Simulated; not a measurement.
# LaZn2, a composed functional: a self-consistent calculation at fixed positions

Program: an electronic-structure code (development build), plane waves with its own PAW datasets. The cell is a known structure type with other elements put in, then strained and with its atoms displaced. It was generated, and needn't be a real material.

## Input

Lengths are in Å, energies in eV and positions fractional. Keys for the starting density, mixing and convergence are left out.

```yaml
crystal:
  lattice:
    - [4.270455, 0.000649, -0.001863]
    - [-2.134665, 3.672135, 0.00104]
    - [-0.00185, 0.000124, 4.226195]
  atoms:
    - { symbol: La, position: [0.000856, 0.996106, 0.018207] }
    - { symbol: Zn, position: [0.336645, 0.639003, 0.534141] }
    - { symbol: Zn, position: [0.663476, 0.34381, 0.521076] }
kpoints:
  mp_grid: { grid: [5, 5, 4], shift: [0.0, 0.5, 0.5] }
magnetization:
  spin_polarized: false
scf:
  occupations: { method: fermi_dirac }
  lower_state_search: "off"
hamiltonian:
  pseudopotentials: { kind: paw }
  xc: { exchange: { pbe: 0.5, rpbe: 0.5 }, correlation: vwn5 }
basis:
  ecutwfc: 420
```

## Result

- Free energy: -13031.6917 eV per cell, -4343.8972 eV per atom (its zero depends on the PAW datasets)
- Energy extrapolated to zero smearing: -13031.6273 eV per cell
- Valence electrons: 35
- k-points at the start of the run: 50
- Spin: not polarised

Electrons near each atom are the smooth valence density's integral over a sphere (radii in Å: La 1.40, Zn 1.40). The spheres may overlap, only waves up to 11 Å⁻¹ are summed, and the values aren't ionic charges.

| Atom | Electrons |
|---|---|
| La 1 | 8.24 |
| Zn 2 | 11.54 |
| Zn 3 | 11.53 |

Long-wave Fourier components of the smooth valence density, as its integral over the cell times exp(-iG·r), in electrons:

| h k l | d, Å | Re | Im |
|---|---|---|---|
| 0 0 1 | 4.226 | -13.2 | 2.71 |
| 1 0 0 | 3.692 | -4.29 | -0.03 |
| 1 -1 0 | 3.691 | -1.56 | 0.22 |
| 0 1 0 | 3.672 | -5.84 | -0.48 |
| 1 0 -1 | 2.782 | 11.1 | 1.73 |
| 1 -1 -1 | 2.781 | 10.1 | 1.09 |
| 1 0 1 | 2.780 | 12.3 | -1.96 |
| 1 -1 1 | 2.779 | 8.73 | -1.73 |
| 0 1 1 | 2.772 | 12.5 | -1.40 |
| 0 1 -1 | 2.772 | 13.4 | 2.79 |
| 2 -1 0 | 2.135 | 15.0 | -0.78 |
| 1 1 0 | 2.124 | 15.0 | 0.74 |
| 1 -2 0 | 2.124 | 14.5 | -1.48 |
| 0 0 2 | 2.113 | 14.2 | -4.91 |

This state isn't known to be the ground state.
